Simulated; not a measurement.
# YC3H9, r2SCAN: a self-consistent calculation at fixed positions

Program: an electronic-structure code (development build), plane waves with its own PAW datasets. The system is an isolated atom, molecule or cluster in a periodic box.

## Input

Lengths are in Å, energies in eV and positions fractional. Keys for the starting density, mixing and convergence are left out.

```yaml
crystal:
  lattice:
    - [14.790692, 0.0, 0.0]
    - [0.0, 15.590402, 0.0]
    - [0.0, 0.0, 13.879012]
  atoms:
    - { symbol: "Y", position: [0.494351672, 0.517621604, 0.439615964] }
    - { symbol: C, position: [0.617918185, 0.629202584, 0.486219211] }
    - { symbol: H, position: [0.650745939, 0.607037525, 0.56270915] }
    - { symbol: H, position: [0.670712952, 0.636699536, 0.432089587] }
    - { symbol: H, position: [0.585114278, 0.68760375, 0.50793899] }
    - { symbol: C, position: [0.376548698, 0.487818498, 0.589161996] }
    - { symbol: H, position: [0.42144057, 0.475662311, 0.64908287] }
    - { symbol: H, position: [0.345799945, 0.559528406, 0.601519053] }
    - { symbol: H, position: [0.329287048, 0.442215573, 0.572285894] }
    - { symbol: C, position: [0.584154313, 0.367363897, 0.399791558] }
    - { symbol: H, position: [0.621138679, 0.344140984, 0.466168269] }
    - { symbol: H, position: [0.523066261, 0.31239625, 0.386986485] }
    - { symbol: H, position: [0.628470105, 0.370485013, 0.35091713] }
kpoints:
  mp_grid: { grid: [1, 1, 1], shift: [0.0, 0.0, 0.0] }
magnetization:
  spin_polarized: false
scf:
  occupations: { method: fermi_dirac }
  lower_state_search: "off"
hamiltonian:
  pseudopotentials: { kind: paw }
  xc: r2scan
basis:
  ecutwfc: 500
```

## Result

- Free energy: -4755.9996 eV per cell, -365.8461 eV per atom (its zero depends on the PAW datasets)
- Energy extrapolated to zero smearing: -4755.9996 eV per cell
- Valence electrons: 32
- k-points at the start of the run: 1
- Spin: not polarised

Electrons near each atom are the smooth valence density's integral over a sphere (radii in Å: Y 1.40, C 1.06, H 0.66). The spheres may overlap, only waves up to 11 Å⁻¹ are summed, and the values aren't ionic charges.

| Atom | Electrons |
|---|---|
| Y 1 | 8.63 |
| C 2 | 4.24 |
| H 3 | 0.73 |
| H 4 | 0.87 |
| H 5 | 0.89 |
| C 6 | 4.27 |
| H 7 | 0.88 |
| H 8 | 0.74 |
| H 9 | 0.95 |
| C 10 | 4.28 |
| H 11 | 0.82 |
| H 12 | 0.70 |
| H 13 | 1.08 |

Long-wave Fourier components of the smooth valence density, as its integral over the cell times exp(-iG·r), in electrons:

| h k l | d, Å | Re | Im |
|---|---|---|---|
| 0 1 0 | 15.590 | -25.9 | 0.34 |
| 1 0 0 | 14.791 | -25.7 | 3.25 |
| 0 0 1 | 13.879 | -27.5 | -3.97 |
| 1 1 0 | 10.730 | 19.8 | -0.18 |
| 1 -1 0 | 10.730 | 22.1 | -0.64 |
| 0 1 1 | 10.366 | 20.0 | 0.95 |
| 0 1 -1 | 10.366 | 24.5 | -3.59 |
| 1 0 1 | 10.121 | 27.0 | 1.10 |
| 1 0 -1 | 10.121 | 17.2 | -7.47 |
| 1 1 1 | 8.489 | -18.6 | -2.92 |
| 1 1 -1 | 8.489 | -14.5 | 5.51 |
| 1 -1 1 | 8.489 | -25.4 | -1.43 |
| 1 -1 -1 | 8.489 | -13.7 | 1.53 |
| 0 2 0 | 7.795 | 12.8 | -1.09 |

This state isn't known to be the ground state.
